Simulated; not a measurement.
# O5Li5Bi, revPBE: a self-consistent calculation at fixed positions

Program: an electronic-structure code (development build), plane waves with its own PAW datasets. The cell is a known structure type with other elements put in, at an estimated volume, with no exact symmetry. It was generated, and needn't be a real material.

## Input

Lengths are in Å, energies in eV and positions fractional. Keys for the starting density, mixing and convergence are left out.

```yaml
crystal:
  lattice:
    - [0.00331493, 4.24509887, 0.01792951]
    - [5.11891292, -2.11856811, -0.03194283]
    - [2.06310307, -0.02262433, -5.6679866]
  atoms:
    - { symbol: O, position: [0.513777, 0.963781, 0.900592] }
    - { symbol: O, position: [0.85766, 0.697575, 0.272009] }
    - { symbol: Li, position: [0.339168, 0.605517, 0.376318] }
    - { symbol: Bi, position: [0.964983, 0.008776, 0.018737] }
    - { symbol: Li, position: [0.711099, 0.442306, 0.666844] }
    - { symbol: O, position: [0.113784, 0.263387, 0.670494] }
    - { symbol: Li, position: [0.972376, 0.932917, 0.447651] }
    - { symbol: Li, position: [0.59072, 0.30048, 0.166941] }
    - { symbol: O, position: [0.903781, 0.677682, 0.805243] }
    - { symbol: O, position: [0.12798, 0.303421, 0.176613] }
    - { symbol: Li, position: [0.346728, 0.566465, 0.869228] }
kpoints:
  mp_grid: { grid: [5, 4, 3], shift: [0.0, 0.0, 0.5] }
magnetization:
  spin_polarized: false
scf:
  occupations: { method: fermi_dirac }
  lower_state_search: "off"
hamiltonian:
  pseudopotentials: { kind: paw }
  xc: revpbe
basis:
  ecutwfc: 420
```

## Result

- Free energy: -16277.3966 eV per cell, -1479.7633 eV per atom (its zero depends on the PAW datasets)
- Energy extrapolated to zero smearing: -16277.3950 eV per cell
- Valence electrons: 60
- k-points at the start of the run: 31
- Spin: not polarised

Electrons near each atom are the smooth valence density's integral over a sphere (radii in Å: O 0.95, Li 1.40, Bi 1.40). The spheres may overlap, only waves up to 11 Å⁻¹ are summed, and the values aren't ionic charges.

| Atom | Electrons |
|---|---|
| O 1 | 5.63 |
| O 2 | 5.86 |
| Li 3 | 2.88 |
| Bi 4 | 13.66 |
| Li 5 | 3.65 |
| O 6 | 5.63 |
| Li 7 | 3.51 |
| Li 8 | 2.91 |
| O 9 | 5.61 |
| O 10 | 5.70 |
| Li 11 | 3.37 |

Long-wave Fourier components of the smooth valence density, as the integral over the cell of the density times exp(-iG·r), in electrons:

| h k l | d, Å | Re | Im |
|---|---|---|---|
| 0 0 1 | 5.659 | 15.1 | 1.17 |
| 0 1 0 | 4.804 | 5.06 | 0.42 |
| 0 1 1 | 4.513 | 11.6 | 0.19 |
| 1 0 0 | 3.889 | 17.1 | 2.48 |
| 1 -1 0 | 3.877 | 15.0 | 2.97 |
| 1 -1 -1 | 3.444 | 2.25 | 8.19 |
| 1 0 1 | 3.424 | 2.79 | -0.71 |
| 0 1 -1 | 3.162 | 10.2 | -0.49 |
| 1 0 -1 | 3.024 | 2.00 | 4.19 |
| 1 -1 1 | 2.998 | 2.06 | -2.04 |
| 0 1 2 | 2.920 | -0.97 | 1.38 |
| 0 0 2 | 2.829 | -4.65 | 0.65 |
| 1 -2 -1 | 2.618 | 6.79 | 7.54 |
| 1 1 1 | 2.616 | 4.12 | -0.66 |

This state isn't known to be the ground state.
